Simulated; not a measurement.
# Sn2ZnNa6, a composed functional: a self-consistent calculation at fixed positions

Program: an electronic-structure code (development build), plane waves with its own PAW datasets. The cell is strained, with displaced atoms. It was generated, and needn't be a real material.

## Input

Lengths are in Å, energies in eV and positions fractional. Keys for the starting density, mixing and convergence are left out.

```yaml
crystal:
  lattice:
    - [0.039653, 5.565723, -0.015116]
    - [5.051437, -2.746359, 0.0531]
    - [1.232943, 0.034948, -9.302401]
  atoms:
    - { symbol: Sn, position: [0.133449, 0.264913, 0.764262] }
    - { symbol: Sn, position: [0.84267, 0.689388, 0.247532] }
    - { symbol: Zn, position: [0.995719, 0.016524, 0.01471] }
    - { symbol: Na, position: [0.485604, 0.902855, 0.718432] }
    - { symbol: Na, position: [0.538281, 0.054036, 0.270137] }
    - { symbol: Na, position: [0.269643, 0.592375, 0.084656] }
    - { symbol: Na, position: [0.699319, 0.426707, 0.945541] }
    - { symbol: Na, position: [0.196515, 0.36021, 0.422265] }
    - { symbol: Na, position: [0.830225, 0.682271, 0.581748] }
kpoints:
  mp_grid: { grid: [4, 4, 2], shift: [0.5, 0.0, 0.5] }
magnetization:
  spin_polarized: false
scf:
  occupations: { method: fermi_dirac }
  lower_state_search: "off"
hamiltonian:
  pseudopotentials: { kind: paw }
  xc: { exchange: { slater: 0.24, rpw86: 0.76 }, correlation: pbe }
basis:
  ecutwfc: 420
```

## Result

- Free energy: -24257.7714 eV per cell, -2695.3079 eV per atom (its zero depends on the PAW datasets)
- Energy extrapolated to zero smearing: -24257.7537 eV per cell
- Valence electrons: 94
- k-points at the start of the run: 16
- Spin: not polarised

Electrons near each atom are the smooth valence density's integral over a sphere (radii in Å: Sn 1.40, Zn 1.40, Na 1.40). The spheres may overlap, only waves up to 11 Å⁻¹ are summed, and the values aren't ionic charges.

| Atom | Electrons |
|---|---|
| Sn 1 | 12.27 |
| Sn 2 | 12.29 |
| Zn 3 | 11.21 |
| Na 4 | 8.25 |
| Na 5 | 8.25 |
| Na 6 | 8.28 |
| Na 7 | 8.26 |
| Na 8 | 8.22 |
| Na 9 | 8.23 |

Long-wave Fourier components of the smooth valence density, as its integral over the cell times exp(-iG·r), in electrons:

| h k l | d, Å | Re | Im |
|---|---|---|---|
| 0 0 1 | 9.313 | 10.5 | -2.48 |
| 0 1 0 | 5.033 | -3.00 | 1.94 |
| 1 0 0 | 4.899 | 11.7 | 1.61 |
| 1 -1 0 | 4.843 | 13.9 | 3.15 |
| 0 1 1 | 4.673 | 14.2 | -0.07 |
| 0 0 2 | 4.657 | -8.58 | -3.34 |
| 1 0 1 | 4.455 | 11.3 | 0.96 |
| 1 -1 -1 | 4.395 | 10.5 | -3.37 |
| 1 0 -1 | 4.224 | -1.72 | -0.07 |
| 0 1 -1 | 4.217 | -7.81 | -5.48 |
| 1 -1 1 | 4.205 | -7.14 | 2.45 |
| 0 1 2 | 3.648 | 9.04 | -4.59 |
| 1 0 2 | 3.489 | 13.2 | -1.85 |
| 1 -1 -2 | 3.451 | 11.4 | -3.75 |

This state isn't known to be the ground state.
